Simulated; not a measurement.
# FeLaO3, r2SCAN: a self-consistent calculation at fixed positions

Program: an electronic-structure code (development build), plane waves with its own PAW datasets. The cell is a known structure type with other elements put in, at an estimated volume. It was generated, and needn't be a real material.

## Input

Lengths are in Å, energies in eV and positions fractional. Keys for the starting density, mixing and convergence are left out.

```yaml
crystal:
  lattice:
    - [3.7762858, 0.0, 0.0]
    - [0.0, 3.7762858, 0.0]
    - [0.0, 0.0, 3.92817878]
  atoms:
    - { symbol: Fe, position: [0.0, 0.0, 0.0] }
    - { symbol: La, position: [0.5, 0.5, 0.5] }
    - { symbol: O, position: [0.0, 0.0, 0.5] }
    - { symbol: O, position: [0.5, 0.0, 0.0] }
    - { symbol: O, position: [0.0, 0.5, 0.0] }
kpoints:
  mp_grid: { grid: [5, 5, 5], shift: [0.5, 0.5, 0.0] }
magnetization:
  spin_polarized: false
scf:
  occupations: { method: fermi_dirac }
  lower_state_search: "off"
hamiltonian:
  pseudopotentials: { kind: paw }
  xc: r2scan
basis:
  ecutwfc: 500
```

## Result

- Free energy: -12461.0197 eV per cell, -2492.2039 eV per atom (its zero depends on the PAW datasets)
- Energy extrapolated to zero smearing: -12460.9463 eV per cell
- Valence electrons: 45
- k-points at the start of the run: 18
- Spin: not polarised

Electrons near each atom are the smooth valence density's integral over a sphere (radii in Å: Fe 1.40, La 1.40, O 0.95). The spheres may overlap, only waves up to 11 Å⁻¹ are summed, and the values aren't ionic charges.

| Atom | Electrons |
|---|---|
| Fe 1 | 17.00 |
| La 2 | 8.10 |
| O 3 | 5.74 |
| O 4 | 5.77 |
| O 5 | 5.77 |

Long-wave Fourier components of the smooth valence density, as the integral over the cell of the density times exp(-iG·r), in electrons:

| h k l | d, Å | Re | Im |
|---|---|---|---|
| 0 0 1 | 3.928 | 12.2 | 0.00 |
| 0 1 0 | 3.776 | 12.2 | 0.00 |
| 1 0 0 | 3.776 | 12.2 | 0.00 |
| 0 1 1 | 2.722 | 9.77 | 0.00 |
| 0 1 -1 | 2.722 | 9.77 | 0.00 |
| 1 0 1 | 2.722 | 9.77 | 0.00 |
| 1 0 -1 | 2.722 | 9.77 | 0.00 |
| 1 1 0 | 2.670 | 9.58 | 0.00 |
| 1 -1 0 | 2.670 | 9.58 | 0.00 |
| 1 1 1 | 2.208 | -3.19 | 0.00 |
| 1 1 -1 | 2.208 | -3.19 | 0.00 |
| 1 -1 1 | 2.208 | -3.19 | 0.00 |
| 1 -1 -1 | 2.208 | -3.19 | 0.00 |
| 0 0 2 | 1.964 | 18.4 | 0.00 |

This state isn't known to be the ground state. Spin polarisation was switched off, and a magnetic state may lie much lower.
